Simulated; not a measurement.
# Cl8Li6Ti, BLYP: a self-consistent calculation at fixed positions

Program: an electronic-structure code (development build), plane waves with its own PAW datasets. The cell is a known structure type with other elements put in, at an estimated volume. It was generated, and needn't be a real material.

## Input

Lengths are in Å, energies in eV and positions fractional. Keys for the starting density, mixing and convergence are left out.

```yaml
crystal:
  lattice:
    - [0.0, 5.14436327, 5.14436327]
    - [5.14436327, 0.0, 5.14436327]
    - [5.14436327, 5.14436327, 0.0]
  atoms:
    - { symbol: Cl, position: [0.757, 0.243, 0.243] }
    - { symbol: Cl, position: [0.243, 0.757, 0.243] }
    - { symbol: Cl, position: [0.243, 0.757, 0.757] }
    - { symbol: Cl, position: [0.757, 0.243, 0.757] }
    - { symbol: Cl, position: [0.243, 0.243, 0.757] }
    - { symbol: Cl, position: [0.757, 0.757, 0.243] }
    - { symbol: Cl, position: [0.25, 0.25, 0.25] }
    - { symbol: Cl, position: [0.75, 0.75, 0.75] }
    - { symbol: Li, position: [0.5, 0.0, 0.0] }
    - { symbol: Li, position: [0.5, 0.0, 0.5] }
    - { symbol: Li, position: [0.0, 0.5, 0.5] }
    - { symbol: Li, position: [0.0, 0.5, 0.0] }
    - { symbol: Li, position: [0.5, 0.5, 0.0] }
    - { symbol: Li, position: [0.0, 0.0, 0.5] }
    - { symbol: Ti, position: [0.0, 0.0, 0.0] }
kpoints:
  mp_grid: { grid: [3, 3, 3], shift: [0.0, 0.0, 0.0] }
magnetization:
  spin_polarized: false
scf:
  occupations: { method: methfessel_paxton, width: 0.0679 }
  lower_state_search: "off"
hamiltonian:
  pseudopotentials: { kind: paw }
  xc: blyp
basis:
  ecutwfc: 420
```

## Result

- Free energy: -12438.5892 eV per cell, -829.2393 eV per atom (its zero depends on the PAW datasets)
- Energy extrapolated to zero smearing: -12438.5868 eV per cell
- Valence electrons: 86
- k-points at the start of the run: 4
- Spin: not polarised

Electrons near each atom are the smooth valence density's integral over a sphere (radii in Å: Cl 1.28, Li 1.40, Ti 1.40). The spheres may overlap, only waves up to 11 Å⁻¹ are summed, and the values aren't ionic charges.

| Atom | Electrons |
|---|---|
| Cl 1 | 6.29 |
| Cl 2 | 6.29 |
| Cl 3 | 6.29 |
| Cl 4 | 6.29 |
| Cl 5 | 6.29 |
| Cl 6 | 6.29 |
| Cl 7 | 6.28 |
| Cl 8 | 6.28 |
| Li 9 | 2.63 |
| Li 10 | 2.63 |
| Li 11 | 2.63 |
| Li 12 | 2.63 |
| Li 13 | 2.63 |
| Li 14 | 2.63 |
| Ti 15 | 10.90 |

Long-wave Fourier components of the smooth valence density, as its integral over the cell times exp(-iG·r), in electrons:

| h k l | d, Å | Re | Im |
|---|---|---|---|
| 0 0 1 | 5.940 | 11.8 | 0.00 |
| 0 1 0 | 5.940 | 11.8 | 0.00 |
| 1 0 0 | 5.940 | 11.8 | 0.00 |
| 1 1 1 | 5.940 | 11.8 | 0.00 |
| 0 1 1 | 5.144 | 5.20 | 0.00 |
| 1 0 1 | 5.144 | 5.20 | 0.00 |
| 1 1 0 | 5.144 | 5.20 | 0.00 |
| 0 1 -1 | 3.638 | 4.48 | 0.00 |
| 1 0 -1 | 3.638 | 4.48 | 0.00 |
| 1 1 2 | 3.638 | 4.48 | 0.00 |
| 1 2 1 | 3.638 | 4.48 | 0.00 |
| 1 -1 0 | 3.638 | 4.48 | 0.00 |
| 2 1 1 | 3.638 | 4.48 | 0.00 |
| 0 1 2 | 3.102 | 7.18 | 0.00 |

This state isn't known to be the ground state.
